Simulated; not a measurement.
# Ba2CuWO6, PBE: a self-consistent calculation at fixed positions

Program: an electronic-structure code (development build), plane waves with its own PAW datasets. The cell is a slab in vacuum. It was generated, and needn't be a real material.

## Input

Lengths are in Å, energies in eV and positions fractional. Keys for the starting density, mixing and convergence are left out.

```yaml
crystal:
  lattice:
    - [6.044767, 0.0, 0.0]
    - [2.804268, 4.958688, 0.0]
    - [0.0, 0.0, 15.864711]
  atoms:
    - { symbol: Ba, position: [0.018605, 0.963882, 0.190229] }
    - { symbol: Ba, position: [0.254319, 0.316221, 0.037961] }
    - { symbol: Cu, position: [0.359531, 0.287177, 0.276632] }
    - { symbol: W, position: [0.665789, 0.603862, 0.11521] }
    - { symbol: O, position: [0.759995, 0.273903, 0.045333] }
    - { symbol: O, position: [0.47595, 0.47476, 0.204806] }
    - { symbol: O, position: [0.494706, 0.953714, 0.176362] }
    - { symbol: O, position: [0.829331, 0.78045, 0.03696] }
    - { symbol: O, position: [0.962029, 0.438745, 0.182514] }
    - { symbol: O, position: [0.33852, 0.773214, 0.059284] }
kpoints:
  mp_grid: { grid: [4, 4, 1], shift: [0.5, 0.0, 0.0] }
magnetization:
  spin_polarized: false
scf:
  occupations: { method: fermi_dirac }
  lower_state_search: "off"
hamiltonian:
  pseudopotentials: { kind: paw }
  xc: pbe
basis:
  ecutwfc: 420
```

## Result

- Free energy: -32315.7008 eV per cell, -3231.5701 eV per atom (its zero depends on the PAW datasets)
- Energy extrapolated to zero smearing: -32315.5944 eV per cell
- Valence electrons: 89
- k-points at the start of the run: 8
- Spin: not polarised

Electrons near each atom are the smooth valence density's integral over a sphere (radii in Å: Ba 1.40, Cu 1.40, W 1.40, O 0.95). The spheres may overlap, only waves up to 11 Å⁻¹ are summed, and the values aren't ionic charges.

| Atom | Electrons |
|---|---|
| Ba 1 | 7.38 |
| Ba 2 | 7.34 |
| Cu 3 | 18.22 |
| W 4 | 12.88 |
| O 5 | 5.53 |
| O 6 | 5.57 |
| O 7 | 5.59 |
| O 8 | 5.49 |
| O 9 | 5.70 |
| O 10 | 5.63 |

Long-wave Fourier components of the smooth valence density, as its integral over the cell times exp(-iG·r), in electrons:

| h k l | d, Å | Re | Im |
|---|---|---|---|
| 0 0 1 | 15.865 | 43.8 | -60.3 |
| 0 0 2 | 7.932 | -12.1 | -37.9 |
| 0 0 3 | 5.288 | -3.48 | -1.78 |
| 1 0 0 | 5.262 | -15.5 | -5.11 |
| 1 1 0 | 5.060 | -9.93 | 1.99 |
| 1 0 1 | 4.994 | -9.47 | 22.4 |
| 1 0 -1 | 4.994 | 6.44 | -5.58 |
| 0 1 0 | 4.959 | -12.9 | -10.3 |
| 1 1 1 | 4.821 | 3.92 | -1.58 |
| 1 1 -1 | 4.821 | -4.16 | -17.8 |
| 0 1 1 | 4.733 | -17.5 | 16.3 |
| 0 1 -1 | 4.733 | 5.86 | -1.94 |
| 1 0 2 | 4.385 | 21.3 | 15.1 |
| 1 0 -2 | 4.385 | -1.69 | 12.5 |

This state isn't known to be the ground state.
